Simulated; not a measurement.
# Fe4F4Si4, r2SCAN: a self-consistent calculation at fixed positions

Program: an electronic-structure code (development build), plane waves with its own PAW datasets. The cell is a known structure type with other elements put in, at an estimated volume. It was generated, and needn't be a real material.

## Input

Lengths are in Å, energies in eV and positions fractional. Keys for the starting density, mixing and convergence are left out.

```yaml
crystal:
  lattice:
    - [3.47020962, 0.0, 7.81783073]
    - [0.0, 3.47020962, 0.0]
    - [3.47020962, 0.0, -7.81783073]
  atoms:
    - { symbol: Fe, position: [0.135, 0.5, 0.865], spin: 4.0 }
    - { symbol: Fe, position: [0.635, 0.5, 0.365], spin: -4.0 }
    - { symbol: Fe, position: [0.115, 0.0, 0.385], spin: 4.0 }
    - { symbol: Fe, position: [0.615, 0.0, 0.885], spin: -4.0 }
    - { symbol: F, position: [0.3125, 0.5, 0.6875] }
    - { symbol: F, position: [0.8125, 0.5, 0.1875] }
    - { symbol: F, position: [0.4375, 0.0, 0.0625] }
    - { symbol: F, position: [0.9375, 0.0, 0.5625] }
    - { symbol: Si, position: [0.0, 0.0, 0.0] }
    - { symbol: Si, position: [0.5, 0.0, 0.5] }
    - { symbol: Si, position: [0.25, 0.5, 0.25] }
    - { symbol: Si, position: [0.75, 0.5, 0.75] }
kpoints:
  mp_grid: { grid: [3, 5, 3], shift: [0.5, 0.0, 0.5] }
magnetization:
  spin_polarized: true
scf:
  occupations: { method: fermi_dirac }
hamiltonian:
  pseudopotentials: { kind: paw }
  xc: r2scan
basis:
  ecutwfc: 500
```

## Result

- Free energy: -23733.4427 eV per cell, -1977.7869 eV per atom (its zero depends on the PAW datasets)
- Energy extrapolated to zero smearing: -23733.3779 eV per cell
- Valence electrons: 108
- k-points at the start of the run: 15
- Spin: collinear
- Total spin moment of the cell: about 0.0 μB

Electrons near each atom are the smooth valence density's integral over a sphere (radii in Å: Fe 1.40, F 0.96, Si 1.40). The spheres may overlap, only waves up to 11 Å⁻¹ are summed, and the values aren't ionic charges. The spin moments are the program's own, from other spheres that don't overlap.

| Atom | Electrons | Spin moment, μB |
|---|---|---|
| Fe 1 | 14.78 | 3.39 |
| Fe 2 | 14.78 | -3.39 |
| Fe 3 | 14.78 | 3.39 |
| Fe 4 | 14.78 | -3.39 |
| F 5 | 6.64 | 0.00 |
| F 6 | 6.64 | 0.00 |
| F 7 | 6.64 | 0.00 |
| F 8 | 6.64 | 0.00 |
| Si 9 | 3.53 | 0.01 |
| Si 10 | 3.53 | -0.01 |
| Si 11 | 3.53 | 0.01 |
| Si 12 | 3.53 | -0.01 |

Long-wave Fourier components of the smooth valence density, as its integral over the cell times exp(-iG·r), in electrons:

| h k l | d, Å | Re | Im |
|---|---|---|---|
| 1 0 -1 | 7.818 | -13.4 | 0.00 |
| 2 0 -2 | 3.909 | -42.0 | 0.00 |
| 1 0 1 | 3.470 | 0.00 | 0.03 |
| 0 0 2 | 3.172 | 0.00 | 30.1 |
| 1 1 -1 | 3.172 | 0.00 | 30.2 |
| 1 -1 -1 | 3.172 | 0.00 | 30.2 |
| 2 0 0 | 3.172 | 0.00 | -30.1 |
| 3 0 -3 | 2.606 | 31.2 | 0.00 |
| 1 0 -3 | 2.595 | 0.00 | -10.4 |
| 2 1 -2 | 2.595 | 0.00 | 10.4 |
| 2 -1 -2 | 2.595 | 0.00 | 10.4 |
| 3 0 -1 | 2.595 | 0.00 | -10.4 |
| 1 1 1 | 2.454 | -57.4 | 0.00 |
| 1 -1 1 | 2.454 | -57.4 | 0.00 |

This state isn't known to be the ground state.
